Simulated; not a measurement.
# FeKTe3, a composed functional: a self-consistent calculation at fixed positions

Program: an electronic-structure code (development build), plane waves with its own PAW datasets. The cell is a known structure type with other elements put in, then strained and with its atoms displaced. It was generated, and needn't be a real material.

## Input

Lengths are in Å, energies in eV and positions fractional. Keys for the starting density, mixing and convergence are left out.

```yaml
crystal:
  lattice:
    - [5.034046, -0.023381, 0.026057]
    - [-0.023381, 4.84706, 0.053593]
    - [0.026057, 0.053593, 5.130017]
  atoms:
    - { symbol: Fe, position: [0.999491, 0.008798, 0.994544] }
    - { symbol: K, position: [0.505372, 0.529648, 0.504071] }
    - { symbol: Te, position: [0.489908, 0.002482, 0.013247] }
    - { symbol: Te, position: [0.996693, 0.503422, 0.970345] }
    - { symbol: Te, position: [0.004051, 0.993915, 0.514713] }
kpoints:
  mp_grid: { grid: [2, 2, 2], shift: [0, 0, 0] }
magnetization:
  spin_polarized: false
scf:
  occupations: { method: fermi_dirac }
hamiltonian:
  pseudopotentials: { kind: paw }
  xc:
    exchange: pbe
    correlation: pbe
    exx: [{ coeff: 0.163, omega: 1.123 }, { coeff: 0.041 }]
basis:
  ecutwfc: 420
```

## Result

The hybrid ran on the mesh above. Its free energy and density were then corrected to a 4×4×4 mesh, by adding the change that a PBE run showed between the two meshes.

- Free energy: -26963.6918 eV per cell, -5392.7384 eV per atom (its zero depends on the PAW datasets)
- Valence electrons: 73
- k-points at the start of the run: 8
- Spin: not polarised

Electrons near each atom are the smooth valence density's integral over a sphere (radii in Å: Fe 1.40, K 1.40, Te 1.40). The spheres may overlap, only waves up to 11 Å⁻¹ are summed, and the values aren't ionic charges.

| Atom | Electrons |
|---|---|
| Fe 1 | 16.20 |
| K 2 | 7.89 |
| Te 3 | 14.15 |
| Te 4 | 14.19 |
| Te 5 | 14.15 |

Long-wave Fourier components of the smooth valence density, as its integral over the cell times exp(-iG·r), in electrons:

| h k l | d, Å | Re | Im |
|---|---|---|---|
| 0 0 1 | 5.129 | 19.8 | 3.19 |
| 1 0 0 | 5.034 | 20.0 | -0.60 |
| 0 1 0 | 4.846 | 19.9 | 1.08 |
| 1 0 1 | 3.611 | 7.37 | 3.85 |
| 1 0 -1 | 3.574 | 7.51 | -4.51 |
| 0 1 1 | 3.561 | 7.52 | -3.72 |
| 1 -1 0 | 3.508 | 7.47 | -0.37 |
| 0 1 -1 | 3.485 | 7.65 | -0.52 |
| 1 1 0 | 3.474 | 7.36 | -2.26 |
| 1 1 1 | 2.907 | -20.5 | 0.35 |
| 1 -1 -1 | 2.907 | -20.6 | -1.03 |
| 1 -1 1 | 2.884 | -20.4 | -0.15 |
| 1 1 -1 | 2.847 | -20.0 | -0.53 |
| 0 0 2 | 2.564 | 38.1 | 0.65 |

This state isn't known to be the ground state.
